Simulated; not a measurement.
# GeTe, PBEsol with spin-orbit coupling: a self-consistent calculation at fixed positions

Program: an electronic-structure code (development build), plane waves with its own PAW datasets. The cell is a known structure type with other elements put in, then strained and with its atoms displaced. It was generated, and needn't be a real material.

## Input

Lengths are in Å, energies in eV and positions fractional. Keys for the starting density, mixing and convergence are left out.

```yaml
crystal:
  lattice:
    - [0.001754, 3.080354, 3.044295]
    - [3.046611, -0.008703, 3.054751]
    - [3.035777, 3.079976, 0.002132]
  atoms:
    - { symbol: Ge, position: [0.009598, 0.983464, 0.993514] }
    - { symbol: Te, position: [0.537538, 0.516004, 0.484231] }
kpoints:
  mp_grid: { grid: [5, 5, 5], shift: [0.5, 0.5, 0.0] }
magnetization:
  noncollinear: true
  spin_orbit: true
scf:
  occupations: { method: fermi_dirac, width: 0.0395 }
hamiltonian:
  pseudopotentials: { kind: paw_fr }
  xc: pbesol
basis:
  ecutwfc: 420
```

## Result

- Free energy: -11157.8602 eV per cell, -5578.9301 eV per atom (its zero depends on the PAW datasets)
- Energy extrapolated to zero smearing: -11157.8602 eV per cell
- Valence electrons: 30
- k-points at the start of the run: 63
- Spin: spinor wavefunctions, with every site's spin moment under 0.01 μB

Electrons near each atom are the smooth valence density's integral over a sphere (radii in Å: Ge 1.40, Te 1.40). The spheres may overlap, only waves up to 11 Å⁻¹ are summed, and the values aren't ionic charges.

| Atom | Electrons |
|---|---|
| Ge 1 | 12.48 |
| Te 2 | 14.04 |

Long-wave Fourier components of the smooth valence density, as the integral over the cell of the density times exp(-iG·r), in electrons:

| h k l | d, Å | Re | Im |
|---|---|---|---|
| 0 1 0 | 3.542 | -0.25 | 2.15 |
| 1 1 1 | 3.529 | 0.03 | 3.37 |
| 1 0 0 | 3.526 | 0.04 | 1.85 |
| 0 0 1 | 3.525 | -0.20 | -0.62 |
| 1 0 1 | 3.084 | 19.2 | -1.50 |
| 1 1 0 | 3.048 | 18.6 | -2.74 |
| 0 1 1 | 3.040 | 19.0 | 1.37 |
| 0 1 -1 | 2.171 | 14.3 | -0.83 |
| 1 -1 0 | 2.168 | 14.2 | -2.16 |
| 2 1 1 | 2.165 | 13.6 | -2.84 |
| 1 1 2 | 2.162 | 14.2 | 0.05 |
| 1 2 1 | 2.157 | 13.8 | -0.75 |
| 1 0 -1 | 2.148 | 13.8 | -2.94 |
| 1 -1 1 | 1.859 | 1.45 | -0.71 |

This state isn't known to be the ground state.
